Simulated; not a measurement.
# ScPb2, r2SCAN: a self-consistent calculation at fixed positions

Program: an electronic-structure code (development build), plane waves with its own PAW datasets. The cell is a known structure type with other elements put in, then strained and with its atoms displaced. It was generated, and needn't be a real material.

## Input

Lengths are in Å, energies in eV and positions fractional. Keys for the starting density, mixing and convergence are left out.

```yaml
crystal:
  lattice:
    - [-3.5e-05, 3.216061, 3.216087]
    - [3.215835, 0.000118, 3.215934]
    - [3.215771, 3.215844, 0.000181]
  atoms:
    - { symbol: Sc, position: [0.060883, 0.026183, 0.018681] }
    - { symbol: Pb, position: [0.253788, 0.303263, 0.280305] }
    - { symbol: Pb, position: [0.774649, 0.776217, 0.711025] }
kpoints:
  mp_grid: { grid: [5, 5, 5], shift: [0.0, 0.0, 0.0] }
magnetization:
  spin_polarized: false
scf:
  occupations: { method: fermi_dirac }
  lower_state_search: "off"
hamiltonian:
  pseudopotentials: { kind: paw }
  xc: r2scan
basis:
  ecutwfc: 500
```

## Result

- Free energy: -25980.6273 eV per cell, -8660.2091 eV per atom (its zero depends on the PAW datasets)
- Energy extrapolated to zero smearing: -25980.5997 eV per cell
- Valence electrons: 39
- k-points at the start of the run: 63
- Spin: not polarised

Electrons near each atom are the smooth valence density's integral over a sphere (radii in Å: Sc 1.40, Pb 1.40). The spheres may overlap, only waves up to 11 Å⁻¹ are summed, and the values aren't ionic charges.

| Atom | Electrons |
|---|---|
| Sc 1 | 10.02 |
| Pb 2 | 12.40 |
| Pb 3 | 12.41 |

Long-wave Fourier components of the smooth valence density, as its integral over the cell times exp(-iG·r), in electrons:

| h k l | d, Å | Re | Im |
|---|---|---|---|
| 1 0 0 | 3.713 | 8.08 | -2.92 |
| 1 1 1 | 3.713 | 9.89 | -5.93 |
| 0 1 0 | 3.713 | 5.85 | -0.82 |
| 0 0 1 | 3.713 | 3.47 | -1.01 |
| 1 1 0 | 3.216 | -9.46 | 1.85 |
| 1 0 1 | 3.216 | -10.0 | -2.27 |
| 0 1 1 | 3.216 | -8.56 | 1.52 |
| 2 1 1 | 2.274 | 12.0 | -8.26 |
| 1 -1 0 | 2.274 | 15.0 | 0.62 |
| 1 2 1 | 2.274 | 11.7 | -8.87 |
| 1 0 -1 | 2.274 | 14.6 | -2.41 |
| 1 1 2 | 2.274 | 12.5 | -6.03 |
| 0 1 -1 | 2.274 | 14.7 | -3.06 |
| 2 0 1 | 1.939 | 3.16 | -3.15 |

This state isn't known to be the ground state.
